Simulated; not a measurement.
# Mn2Si2Np, PBE: a self-consistent calculation at fixed positions

Program: an electronic-structure code (development build), plane waves with its own PAW datasets. The cell matches entry 1538024 of the Crystallography Open Database, at 1.046 times its volume per atom.

## Input

Lengths are in Å, energies in eV and positions fractional. Keys for the starting density, mixing and convergence are left out.

```yaml
crystal:
  lattice:
    - [0.0, 3.953535, 0.0]
    - [3.953535, 0.0, 0.0]
    - [1.976768, 1.976768, -4.84067]
  atoms:
    - { symbol: Mn, position: [0.75, 0.25, 0.5] }
    - { symbol: Mn, position: [0.25, 0.75, 0.5] }
    - { symbol: Si, position: [0.375, 0.375, 0.25] }
    - { symbol: Si, position: [0.625, 0.625, 0.75] }
    - { symbol: Np, position: [0.0, 0.0, 0.0] }
kpoints:
  mp_grid: { grid: [5, 5, 4], shift: [0.0, 0.0, 0.5] }
magnetization:
  spin_polarized: false
scf:
  occupations: { method: fermi_dirac }
  lower_state_search: "off"
hamiltonian:
  pseudopotentials: { kind: paw }
  xc: pbe
basis:
  ecutwfc: 420
```

## Result

- Free energy: -23635.0499 eV per cell, -4727.0100 eV per atom (its zero depends on the PAW datasets)
- Energy extrapolated to zero smearing: -23634.8652 eV per cell
- Valence electrons: 53
- k-points at the start of the run: 30
- Spin: not polarised

Electrons near each atom are the smooth valence density's integral over a sphere (radii in Å: Mn 1.40, Si 1.40, Np 1.40). The spheres may overlap, only waves up to 11 Å⁻¹ are summed, and the values aren't ionic charges.

| Atom | Electrons |
|---|---|
| Mn 1 | 15.03 |
| Mn 2 | 15.03 |
| Si 3 | 3.99 |
| Si 4 | 3.99 |
| Np 5 | 12.03 |

Long-wave Fourier components of the smooth valence density, as the integral over the cell of the density times exp(-iG·r), in electrons:

| h k l | d, Å | Re | Im |
|---|---|---|---|
| 0 0 1 | 4.841 | -15.3 | 0.00 |
| 0 1 0 | 3.660 | 5.86 | 0.00 |
| 1 0 1 | 3.660 | 5.86 | 0.00 |
| 0 1 1 | 3.660 | 5.86 | 0.00 |
| 1 0 0 | 3.660 | 5.86 | 0.00 |
| 1 1 1 | 2.796 | -12.4 | 0.00 |
| 1 -1 0 | 2.796 | -12.4 | 0.00 |
| 0 1 2 | 2.500 | 5.52 | 0.00 |
| 0 1 -1 | 2.500 | 5.52 | 0.00 |
| 1 0 2 | 2.500 | 5.52 | 0.00 |
| 1 0 -1 | 2.500 | 5.52 | 0.00 |
| 1 1 0 | 2.421 | 22.2 | 0.00 |
| 1 1 2 | 2.421 | 22.2 | 0.00 |
| 1 -1 1 | 2.421 | 22.2 | 0.00 |

This state isn't known to be the ground state. Spin polarisation was switched off, and a magnetic state may lie much lower.
